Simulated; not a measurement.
# O6LuSr2Mo, B3LYP: a self-consistent calculation at fixed positions

Program: an electronic-structure code (development build), plane waves with its own PAW datasets. The cell is a known structure type with other elements put in, at an estimated volume. It was generated, and needn't be a real material.

## Input

Lengths are in Å, energies in eV and positions fractional. Keys for the starting density, mixing and convergence are left out.

```yaml
crystal:
  lattice:
    - [0.0, 4.062814, 4.062814]
    - [4.062814, 0.0, 4.062814]
    - [4.062814, 4.062814, 0.0]
  atoms:
    - { symbol: O, position: [0.75, 0.25, 0.25] }
    - { symbol: O, position: [0.25, 0.75, 0.25] }
    - { symbol: O, position: [0.25, 0.75, 0.75] }
    - { symbol: O, position: [0.75, 0.25, 0.75] }
    - { symbol: O, position: [0.25, 0.25, 0.75] }
    - { symbol: O, position: [0.75, 0.75, 0.25] }
    - { symbol: Lu, position: [0.5, 0.5, 0.5] }
    - { symbol: Sr, position: [0.25, 0.25, 0.25] }
    - { symbol: Sr, position: [0.75, 0.75, 0.75] }
    - { symbol: Mo, position: [0.0, 0.0, 0.0] }
kpoints:
  mp_grid: { grid: [2, 2, 2], shift: [0, 0, 0] }
magnetization:
  spin_polarized: false
scf:
  occupations: { method: fermi_dirac }
hamiltonian:
  pseudopotentials: { kind: paw }
  xc: b3lyp
basis:
  ecutwfc: 420
```

## Result

The hybrid ran on the mesh above. Its free energy and density were then corrected to a 4×4×4 mesh, by adding the change that a BLYP run showed between the two meshes.

- Free energy: -30252.6155 eV per cell, -3025.2616 eV per atom (its zero depends on the PAW datasets)
- Valence electrons: 95
- k-points at the start of the run: 3
- Spin: not polarised

Electrons near each atom are the smooth valence density's integral over a sphere (radii in Å: O 0.95, Lu 1.40, Sr 1.40, Mo 1.40). The spheres may overlap, only waves up to 11 Å⁻¹ are summed, and the values aren't ionic charges.

| Atom | Electrons |
|---|---|
| O 1 | 5.78 |
| O 2 | 5.78 |
| O 3 | 5.78 |
| O 4 | 5.78 |
| O 5 | 5.78 |
| O 6 | 5.78 |
| Lu 7 | 23.99 |
| Sr 8 | 7.97 |
| Sr 9 | 7.97 |
| Mo 10 | 12.91 |

Long-wave Fourier components of the smooth valence density, as its integral over the cell times exp(-iG·r), in electrons:

| h k l | d, Å | Re | Im |
|---|---|---|---|
| 0 0 1 | 4.691 | -10.5 | 0.00 |
| 0 1 0 | 4.691 | -10.5 | 0.00 |
| 1 0 0 | 4.691 | -10.5 | 0.00 |
| 1 1 1 | 4.691 | -10.5 | 0.00 |
| 0 1 1 | 4.063 | 27.7 | 0.00 |
| 1 0 1 | 4.063 | 27.7 | 0.00 |
| 1 1 0 | 4.063 | 27.7 | 0.00 |
| 0 1 -1 | 2.873 | 23.9 | 0.00 |
| 1 0 -1 | 2.873 | 23.9 | 0.00 |
| 1 1 2 | 2.873 | 23.9 | 0.00 |
| 1 2 1 | 2.873 | 23.9 | 0.00 |
| 1 -1 0 | 2.873 | 23.9 | 0.00 |
| 2 1 1 | 2.873 | 23.9 | 0.00 |
| 1 2 2 | 2.450 | -9.22 | 0.00 |

This state isn't known to be the ground state.
